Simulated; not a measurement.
# MnPt, r2SCAN0: a self-consistent calculation at fixed positions

Program: an electronic-structure code (development build), plane waves with its own PAW datasets. The cell is a crystal's, with a point defect. It was generated, and needn't be a real material.

## Input

Lengths are in Å, energies in eV and positions fractional. Keys for the starting density, mixing and convergence are left out.

```yaml
crystal:
  lattice:
    - [3.205067, -0.001192, 0.0054]
    - [-1.603566, 2.737621, 0.000309]
    - [0.008853, 0.005697, 5.22801]
  atoms:
    - { symbol: Mn, position: [0.007197, 0.011358, 0.996158], spin: 4.5 }
    - { symbol: Pt, position: [0.663632, 0.327201, 0.749213] }
kpoints:
  mp_grid: { grid: [4, 4, 2], shift: [0, 0, 0] }
magnetization:
  spin_polarized: true
scf:
  occupations: { method: fermi_dirac, width: 0.0238 }
hamiltonian:
  pseudopotentials: { kind: paw }
  xc: r2scan0
basis:
  ecutwfc: 500
```

## Result

The hybrid ran on the mesh above. Its free energy and density were then corrected to a 6×7×4 mesh, by adding the change that an r2SCAN run showed between the two meshes.

- Free energy: -16434.0373 eV per cell, -8217.0187 eV per atom (its zero depends on the PAW datasets)
- Valence electrons: 33
- k-points at the start of the run: 20
- Spin: collinear
- Total spin moment of the cell: about 4.8 μB

Electrons near each atom are the smooth valence density's integral over a sphere (radii in Å: Mn 1.40, Pt 1.40). The spheres may overlap, only waves up to 11 Å⁻¹ are summed, and the values aren't ionic charges. The spin moments are the program's own, from other spheres that don't overlap.

| Atom | Electrons | Spin moment, μB |
|---|---|---|
| Mn 1 | 14.94 | 3.89 |
| Pt 2 | 17.39 | 0.14 |

Long-wave Fourier components of the smooth valence density, as its integral over the cell times exp(-iG·r), in electrons:

| h k l | d, Å | Re | Im |
|---|---|---|---|
| 0 0 1 | 5.228 | 13.0 | 15.6 |
| 1 -1 0 | 2.767 | 4.63 | -8.42 |
| 1 0 0 | 2.765 | 4.62 | 8.22 |
| 0 1 0 | 2.737 | 5.10 | -9.55 |
| 0 0 2 | 2.614 | 0.10 | 0.69 |
| 1 0 1 | 2.448 | 1.54 | -4.60 |
| 1 -1 1 | 2.447 | 16.5 | -4.08 |
| 1 -1 -1 | 2.444 | 1.54 | 4.42 |
| 1 0 -1 | 2.440 | 16.4 | 3.90 |
| 0 1 1 | 2.427 | 16.6 | -4.49 |
| 0 1 -1 | 2.423 | 1.28 | 3.06 |
| 1 0 2 | 1.903 | 10.3 | -5.00 |
| 1 -1 2 | 1.902 | 10.2 | 5.54 |
| 1 -1 -2 | 1.898 | 10.3 | 4.84 |

This state isn't known to be the ground state.
